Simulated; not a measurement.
# V, a composed functional: a self-consistent calculation at fixed positions

Program: an electronic-structure code (development build), plane waves with its own PAW datasets. The system is an isolated atom, molecule or cluster in a periodic box.

## Input

Lengths are in Å, energies in eV and positions fractional. Keys for the starting density, mixing and convergence are left out.

```yaml
crystal:
  lattice:
    - [8.406208, 0.0, 0.0]
    - [0.0, 8.534968, 0.0]
    - [0.0, 0.0, 8.964631]
  atoms:
    - { symbol: V, position: [0.5, 0.5, 0.5], spin: 3.0 }
kpoints:
  mp_grid: { grid: [1, 1, 1], shift: [0.0, 0.0, 0.0] }
magnetization:
  spin_polarized: true
scf:
  occupations: { method: fermi_dirac }
hamiltonian:
  pseudopotentials: { kind: paw }
  xc: { exchange: r2scan, correlation: pbesol }
basis:
  ecutwfc: 500
```

## Result

- Free energy: -2915.9638 eV per cell, -2915.9638 eV per atom (its zero depends on the PAW datasets)
- Energy extrapolated to zero smearing: -2915.9560 eV per cell
- Valence electrons: 13
- k-points at the start of the run: 1 (the crystal's symmetry wasn't imposed)
- Spin: collinear
- Total spin moment of the cell: about 5.0 μB

Electrons near each atom are the smooth valence density's integral over a sphere (radii in Å: V 1.40). The spheres may overlap, only waves up to 11 Å⁻¹ are summed, and the values aren't ionic charges. The spin moments are the program's own, from other spheres that don't overlap.

| Atom | Electrons | Spin moment, μB |
|---|---|---|
| V 1 | 11.70 | 4.97 |

Long-wave Fourier components of the smooth valence density, as its integral over the cell times exp(-iG·r), in electrons:

| h k l | d, Å | Re | Im |
|---|---|---|---|
| 0 0 1 | 8.965 | -12.2 | 0.00 |
| 0 1 0 | 8.535 | -12.1 | 0.00 |
| 1 0 0 | 8.406 | -12.1 | 0.00 |
| 0 1 1 | 6.181 | 11.5 | 0.00 |
| 0 1 -1 | 6.181 | 11.4 | 0.00 |
| 1 0 1 | 6.132 | 11.4 | 0.00 |
| 1 0 -1 | 6.132 | 11.5 | 0.00 |
| 1 1 0 | 5.989 | 11.3 | 0.00 |
| 1 -1 0 | 5.989 | 11.4 | 0.00 |
| 1 1 1 | 4.980 | -10.8 | 0.00 |
| 1 1 -1 | 4.980 | -10.8 | 0.00 |
| 1 -1 1 | 4.980 | -10.8 | 0.00 |
| 1 -1 -1 | 4.980 | -10.9 | 0.00 |
| 0 0 2 | 4.482 | 10.4 | 0.00 |

This state isn't known to be the ground state.
